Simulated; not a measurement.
# As2O6Ba6Si2, a composed functional: a self-consistent calculation at fixed positions

Program: an electronic-structure code (development build), plane waves with its own PAW datasets. The cell is a known structure type with other elements put in, at an estimated volume. It was generated, and needn't be a real material.

## Input

Lengths are in Å, energies in eV and positions fractional. Keys for the starting density, mixing and convergence are left out.

```yaml
crystal:
  lattice:
    - [5.569409, 0.0, 0.0]
    - [-2.784704, 4.823251, 0.0]
    - [0.0, 0.0, 13.707919]
  atoms:
    - { symbol: As, position: [0.0, 0.0, 0.0] }
    - { symbol: As, position: [0.0, 0.0, 0.5] }
    - { symbol: O, position: [0.5225, 0.045, 0.25] }
    - { symbol: O, position: [0.4775, 0.5225, 0.75] }
    - { symbol: O, position: [0.955, 0.4775, 0.25] }
    - { symbol: O, position: [0.4775, 0.955, 0.75] }
    - { symbol: O, position: [0.5225, 0.4775, 0.25] }
    - { symbol: O, position: [0.045, 0.5225, 0.75] }
    - { symbol: Ba, position: [0.33333, 0.66667, 0.09945] }
    - { symbol: Ba, position: [0.66666, 0.33333, 0.59945] }
    - { symbol: Ba, position: [0.33333, 0.66667, 0.40055] }
    - { symbol: Ba, position: [0.66667, 0.33334, 0.90055] }
    - { symbol: Si, position: [0.33333, 0.66667, 0.75] }
    - { symbol: Si, position: [0.66666, 0.33333, 0.25] }
    - { symbol: Ba, position: [0.0, 0.0, 0.25] }
    - { symbol: Ba, position: [0.0, 0.0, 0.75] }
kpoints:
  mp_grid: { grid: [4, 4, 2], shift: [0.0, 0.0, 0.5] }
magnetization:
  spin_polarized: false
scf:
  occupations: { method: fermi_dirac }
  lower_state_search: "off"
hamiltonian:
  pseudopotentials: { kind: paw }
  xc: { exchange: { rpbe: 0.42, pbe: 0.58 }, correlation: lyp }
basis:
  ecutwfc: 420
```

## Result

- Free energy: -50108.3180 eV per cell, -3131.7699 eV per atom (its zero depends on the PAW datasets)
- Energy extrapolated to zero smearing: -50108.1936 eV per cell
- Valence electrons: 134
- k-points at the start of the run: 4
- Spin: not polarised

Electrons near each atom are the smooth valence density's integral over a sphere (radii in Å: As 1.40, O 0.95, Ba 1.40, Si 1.40). The spheres may overlap, only waves up to 11 Å⁻¹ are summed, and the values aren't ionic charges.

| Atom | Electrons |
|---|---|
| As 1 | 14.02 |
| As 2 | 14.02 |
| O 3 | 6.04 |
| O 4 | 6.04 |
| O 5 | 6.04 |
| O 6 | 6.04 |
| O 7 | 6.04 |
| O 8 | 6.04 |
| Ba 9 | 7.39 |
| Ba 10 | 7.39 |
| Ba 11 | 7.39 |
| Ba 12 | 7.39 |
| Si 13 | 10.19 |
| Si 14 | 10.19 |
| Ba 15 | 7.44 |
| Ba 16 | 7.44 |

Long-wave Fourier components of the smooth valence density, as its integral over the cell times exp(-iG·r), in electrons:

| h k l | d, Å | Re | Im |
|---|---|---|---|
| 0 0 2 | 6.854 | -18.2 | 0.00 |
| 1 -1 0 | 4.823 | 12.4 | 0.00 |
| 0 1 0 | 4.823 | 12.4 | 0.00 |
| 1 0 0 | 4.823 | 12.4 | 0.00 |
| 1 -1 1 | 4.550 | 2.27 | 0.00 |
| 1 -1 -1 | 4.550 | -2.27 | 0.00 |
| 0 1 1 | 4.550 | 2.27 | 0.00 |
| 0 1 -1 | 4.550 | -2.27 | 0.00 |
| 1 0 1 | 4.550 | -2.27 | 0.00 |
| 1 0 -1 | 4.550 | 2.27 | 0.00 |
| 1 -1 2 | 3.945 | 22.7 | 0.00 |
| 1 -1 -2 | 3.945 | 22.7 | 0.00 |
| 0 1 2 | 3.945 | 22.7 | 0.00 |
| 0 1 -2 | 3.945 | 22.7 | 0.00 |

This state isn't known to be the ground state.
